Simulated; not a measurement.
# Li2Al2Sr3, PBE: a self-consistent calculation at fixed positions

Program: an electronic-structure code (development build), plane waves with its own PAW datasets. The cell is a known structure type with other elements put in, then strained and with its atoms displaced. It was generated, and needn't be a real material.

## Input

Lengths are in Å, energies in eV and positions fractional. Keys for the starting density, mixing and convergence are left out.

```yaml
crystal:
  lattice:
    - [-0.039991, -0.018733, 4.604663]
    - [4.138388, -0.016257, -0.036117]
    - [2.053153, 9.172685, -2.357892]
  atoms:
    - { symbol: Li, position: [0.303809, 0.664618, 0.690021] }
    - { symbol: Li, position: [0.650931, 0.366315, 0.281925] }
    - { symbol: Al, position: [0.398777, 0.092154, 0.873355] }
    - { symbol: Al, position: [0.572784, 0.916856, 0.131758] }
    - { symbol: Sr, position: [0.992311, 0.57031, 0.985902] }
    - { symbol: Sr, position: [0.273237, 0.801715, 0.370723] }
    - { symbol: Sr, position: [0.827378, 0.209571, 0.641341] }
kpoints:
  mp_grid: { grid: [4, 5, 2], shift: [0.5, 0.5, 0.0] }
magnetization:
  spin_polarized: false
scf:
  occupations: { method: fermi_dirac }
  lower_state_search: "off"
hamiltonian:
  pseudopotentials: { kind: paw }
  xc: pbe
basis:
  ecutwfc: 420
```

## Result

- Free energy: -12115.0996 eV per cell, -1730.7285 eV per atom (its zero depends on the PAW datasets)
- Energy extrapolated to zero smearing: -12115.0052 eV per cell
- Valence electrons: 42
- k-points at the start of the run: 20
- Spin: not polarised

Electrons near each atom are the smooth valence density's integral over a sphere (radii in Å: Li 1.40, Al 1.40, Sr 1.40). The spheres may overlap, only waves up to 11 Å⁻¹ are summed, and the values aren't ionic charges.

| Atom | Electrons |
|---|---|
| Li 1 | 2.83 |
| Li 2 | 2.89 |
| Al 3 | 2.18 |
| Al 4 | 2.18 |
| Sr 5 | 8.11 |
| Sr 6 | 8.11 |
| Sr 7 | 8.13 |

Long-wave Fourier components of the smooth valence density, as its integral over the cell times exp(-iG·r), in electrons:

| h k l | d, Å | Re | Im |
|---|---|---|---|
| 0 0 1 | 9.171 | -0.86 | 1.05 |
| 0 0 2 | 4.585 | 0.89 | 0.66 |
| 1 0 -1 | 4.474 | 8.44 | -3.11 |
| 1 0 0 | 4.457 | 4.12 | -0.95 |
| 0 1 0 | 4.043 | -2.40 | 2.71 |
| 0 1 1 | 4.029 | 0.61 | 1.57 |
| 1 0 -2 | 3.692 | -2.62 | 1.69 |
| 1 0 1 | 3.663 | 0.20 | 4.99 |
| 0 1 -1 | 3.439 | -10.4 | 2.00 |
| 0 1 2 | 3.414 | -11.1 | 2.81 |
| 1 -1 -1 | 3.105 | 6.67 | -3.54 |
| 0 0 3 | 3.057 | 14.3 | 1.15 |
| 1 1 0 | 3.051 | 6.97 | -1.36 |
| 1 -1 0 | 2.941 | -13.6 | -0.29 |

This state isn't known to be the ground state.
